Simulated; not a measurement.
# S8Pd2P2Na2, r2SCAN: a self-consistent calculation at fixed positions

Program: an electronic-structure code (development build), plane waves with its own PAW datasets. The cell is a slab in vacuum. It was generated, and needn't be a real material.

## Input

Lengths are in Å, energies in eV and positions fractional. Keys for the starting density, mixing and convergence are left out.

```yaml
crystal:
  lattice:
    - [8.045236, 0.0, 0.0]
    - [3.226352, -6.677946, 0.0]
    - [0.0, 0.0, 22.18820597]
  atoms:
    - { symbol: S, position: [0.720141, 0.348782, 0.54590848] }
    - { symbol: S, position: [0.776813, 0.80695, 0.59787166] }
    - { symbol: S, position: [0.536196, 0.739165, 0.48273722] }
    - { symbol: S, position: [0.418691, 0.286675, 0.39826794] }
    - { symbol: S, position: [0.207214, 0.574422, 0.51945708] }
    - { symbol: S, position: [0.106289, 0.144803, 0.46048908] }
    - { symbol: S, position: [0.362549, 0.792412, 0.6169136] }
    - { symbol: S, position: [0.979898, 0.46898, 0.3830864] }
    - { symbol: Pd, position: [0.816804, 0.428263, 0.45831641] }
    - { symbol: Pd, position: [0.05031, 0.812242, 0.61581707] }
    - { symbol: P, position: [0.438929, 0.598787, 0.52941852] }
    - { symbol: P, position: [0.182136, 0.225948, 0.39557511] }
    - { symbol: Na, position: [0.485489, 0.086026, 0.53161219] }
    - { symbol: Na, position: [0.205577, 0.742199, 0.39016721] }
kpoints:
  mp_grid: { grid: [3, 3, 1], shift: [0.5, 0.0, 0.0] }
magnetization:
  spin_polarized: false
scf:
  occupations: { method: fermi_dirac, width: 0.0434 }
  lower_state_search: "off"
hamiltonian:
  pseudopotentials: { kind: paw }
  xc: r2scan
efield:
  axis: 3
  dipole_correction: true
basis:
  ecutwfc: 500
```

## Result

- Free energy: -25713.2318 eV per cell, -1836.6594 eV per atom (its zero depends on the PAW datasets)
- Energy extrapolated to zero smearing: -25713.1834 eV per cell
- Valence electrons: 112
- k-points at the start of the run: 5
- Spin: not polarised

Electrons near each atom are the smooth valence density's integral over a sphere (radii in Å: S 1.32, Pd 1.40, P 1.39, Na 1.40). The spheres may overlap, only waves up to 11 Å⁻¹ are summed, and the values aren't ionic charges.

| Atom | Electrons |
|---|---|
| S 1 | 5.32 |
| S 2 | 5.15 |
| S 3 | 5.69 |
| S 4 | 5.27 |
| S 5 | 5.42 |
| S 6 | 5.85 |
| S 7 | 5.18 |
| S 8 | 5.83 |
| Pd 9 | 17.53 |
| Pd 10 | 17.10 |
| P 11 | 5.54 |
| P 12 | 6.01 |
| Na 13 | 8.20 |
| Na 14 | 8.10 |

Long-wave Fourier components of the smooth valence density, as the integral over the cell of the density times exp(-iG·r), in electrons:

| h k l | d, Å | Re | Im |
|---|---|---|---|
| 0 0 1 | 22.188 | -96.3 | 1.53 |
| 0 0 2 | 11.094 | 57.5 | -1.15 |
| 0 0 3 | 7.396 | -14.6 | -1.68 |
| 1 0 0 | 7.244 | 11.7 | -6.41 |
| 1 0 1 | 6.886 | -9.62 | 3.57 |
| 1 0 -1 | 6.886 | -4.70 | 1.79 |
| 0 1 0 | 6.678 | -12.3 | 13.1 |
| 1 1 0 | 6.524 | 8.59 | -6.30 |
| 0 1 1 | 6.395 | -5.58 | 4.51 |
| 0 1 -1 | 6.395 | 30.2 | -20.2 |
| 1 1 1 | 6.259 | -17.4 | 16.8 |
| 1 1 -1 | 6.259 | 4.62 | 0.48 |
| 1 0 2 | 6.066 | -0.69 | 6.41 |
| 1 0 -2 | 6.066 | -7.16 | 5.91 |

This state isn't known to be the ground state.
